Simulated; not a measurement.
# Sb2Sm2, r2SCAN: a self-consistent calculation at fixed positions

Program: an electronic-structure code (development build), plane waves with its own PAW datasets. The cell matches entry 1539144 of the Crystallography Open Database, at 0.994 times its volume per atom.

## Input

Lengths are in Å, energies in eV and positions fractional. Keys for the starting density, mixing and convergence are left out.

```yaml
crystal:
  lattice:
    - [0.0, 3.11334692, 3.11334692]
    - [3.11334692, 0.0, 3.11334692]
    - [6.22669383, 6.22669383, 0.0]
  atoms:
    - { symbol: Sb, position: [0.0, 0.0, 0.0], spin: 0.0 }
    - { symbol: Sb, position: [0.0, 0.0, 0.5], spin: 0.0 }
    - { symbol: Sm, position: [0.5, 0.5, 0.25], spin: 5.0 }
    - { symbol: Sm, position: [0.5, 0.5, 0.75], spin: -5.0 }
kpoints:
  mp_grid: { grid: [5, 5, 3], shift: [0.5, 0.5, 0.5] }
magnetization:
  spin_polarized: true
scf:
  occupations: { method: fermi_dirac }
hamiltonian:
  pseudopotentials: { kind: paw }
  xc: r2scan
basis:
  ecutwfc: 500
```

## Result

- Free energy: -29519.4216 eV per cell, -7379.8554 eV per atom (its zero depends on the PAW datasets)
- Energy extrapolated to zero smearing: -29519.3505 eV per cell
- Valence electrons: 62
- k-points at the start of the run: 38 (the crystal's symmetry wasn't imposed)
- Spin: collinear
- Total spin moment of the cell: about 0.0 μB

Electrons near each atom are the smooth valence density's integral over a sphere (radii in Å: Sb 1.40, Sm 1.40). The spheres may overlap, only waves up to 11 Å⁻¹ are summed, and the values aren't ionic charges. The spin moments are the program's own, from other spheres that don't overlap.

| Atom | Electrons | Spin moment, μB |
|---|---|---|
| Sb 1 | 13.34 | 0.00 |
| Sb 2 | 13.34 | 0.00 |
| Sm 3 | 13.68 | 5.42 |
| Sm 4 | 13.68 | -5.42 |

Long-wave Fourier components of the smooth valence density, as its integral over the cell times exp(-iG·r), in electrons:

| h k l | d, Å | Re | Im |
|---|---|---|---|
| 0 1 0 | 3.595 | 0.35 | 0.00 |
| 1 0 0 | 3.595 | 0.35 | 0.00 |
| 1 1 2 | 3.595 | 0.34 | 0.00 |
| 0 0 2 | 3.595 | 0.34 | 0.00 |
| 1 1 0 | 3.113 | 36.3 | 0.00 |
| 0 1 2 | 3.113 | 36.3 | 0.00 |
| 1 0 2 | 3.113 | 36.3 | 0.00 |
| 1 2 2 | 2.201 | 25.0 | 0.00 |
| 1 -1 0 | 2.201 | 25.0 | 0.00 |
| 2 1 2 | 2.201 | 25.0 | 0.00 |
| 0 1 -2 | 2.201 | 25.0 | 0.00 |
| 1 0 -2 | 2.201 | 25.0 | 0.00 |
| 1 1 4 | 2.201 | 25.0 | 0.00 |
| 2 2 2 | 1.877 | 1.50 | 0.00 |

This state isn't known to be the ground state. An open f shell has many self-consistent states, and a run often ends in a higher one.
